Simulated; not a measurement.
# Na8Ag4As4, PBE: a self-consistent calculation at fixed positions

Program: an electronic-structure code (development build), plane waves with its own PAW datasets. The cell is a slab in vacuum. It was generated, and needn't be a real material.

## Input

Lengths are in Å, energies in eV and positions fractional. Keys for the starting density, mixing and convergence are left out.

```yaml
crystal:
  lattice:
    - [5.567222, 0.0, 0.0]
    - [0.289557, -5.633949, 0.0]
    - [0.0, 0.0, 20.283032]
  atoms:
    - { symbol: Na, position: [0.781758, 0.986237, 0.235521] }
    - { symbol: Na, position: [0.764738, 0.114531, 0.526011] }
    - { symbol: Na, position: [0.181703, 0.085722, 0.132126] }
    - { symbol: Na, position: [0.314039, 0.19098, 0.411948] }
    - { symbol: Na, position: [0.298765, 0.660374, 0.046626] }
    - { symbol: Na, position: [0.341218, 0.815136, 0.305694] }
    - { symbol: Na, position: [0.801503, 0.32797, 0.033992] }
    - { symbol: Na, position: [0.875956, 0.393359, 0.337498] }
    - { symbol: Ag, position: [0.022821, 0.607154, 0.175224] }
    - { symbol: Ag, position: [0.064527, 0.653558, 0.475112] }
    - { symbol: Ag, position: [0.532521, 0.607183, 0.191525] }
    - { symbol: Ag, position: [0.574011, 0.654523, 0.491408] }
    - { symbol: As, position: [0.746058, 0.802565, 0.106854] }
    - { symbol: As, position: [0.816608, 0.956308, 0.390432] }
    - { symbol: As, position: [0.346559, 0.308499, 0.273933] }
    - { symbol: As, position: [0.373366, 0.429846, 0.564195] }
kpoints:
  mp_grid: { grid: [3, 3, 1], shift: [0.0, 0.5, 0.0] }
magnetization:
  spin_polarized: false
scf:
  occupations: { method: fermi_dirac }
  lower_state_search: "off"
hamiltonian:
  pseudopotentials: { kind: paw }
  xc: pbe
basis:
  ecutwfc: 420
```

## Result

- Free energy: -61678.8589 eV per cell, -3854.9287 eV per atom (its zero depends on the PAW datasets)
- Energy extrapolated to zero smearing: -61678.7360 eV per cell
- Valence electrons: 208
- k-points at the start of the run: 5
- Spin: not polarised

Electrons near each atom are the smooth valence density's integral over a sphere (radii in Å: Na 1.40, Ag 1.40, As 1.40). The spheres may overlap, only waves up to 11 Å⁻¹ are summed, and the values aren't ionic charges.

| Atom | Electrons |
|---|---|
| Na 1 | 8.38 |
| Na 2 | 8.27 |
| Na 3 | 8.27 |
| Na 4 | 8.28 |
| Na 5 | 8.26 |
| Na 6 | 8.32 |
| Na 7 | 8.20 |
| Na 8 | 8.31 |
| Ag 9 | 18.20 |
| Ag 10 | 17.99 |
| Ag 11 | 18.22 |
| Ag 12 | 18.16 |
| As 13 | 14.27 |
| As 14 | 13.93 |
| As 15 | 13.96 |
| As 16 | 13.99 |

Long-wave Fourier components of the smooth valence density, as the integral over the cell of the density times exp(-iG·r), in electrons:

| h k l | d, Å | Re | Im |
|---|---|---|---|
| 0 0 1 | 20.283 | -38.0 | -105 |
| 0 0 2 | 10.142 | 20.6 | -25.8 |
| 0 0 3 | 6.761 | -51.6 | -8.70 |
| 0 1 0 | 5.634 | -32.2 | 32.6 |
| 1 0 0 | 5.560 | -7.24 | 6.90 |
| 0 1 1 | 5.428 | 24.4 | 9.54 |
| 0 1 -1 | 5.428 | -14.6 | -2.06 |
| 1 0 1 | 5.362 | 14.0 | 0.94 |
| 1 0 -1 | 5.362 | 5.03 | 7.51 |
| 0 0 4 | 5.071 | 18.2 | 2.23 |
| 0 1 2 | 4.925 | 9.89 | 34.1 |
| 0 1 -2 | 4.925 | -27.9 | -11.8 |
| 1 0 2 | 4.875 | 2.82 | 15.8 |
| 1 0 -2 | 4.875 | 1.87 | 2.80 |

This state isn't known to be the ground state.
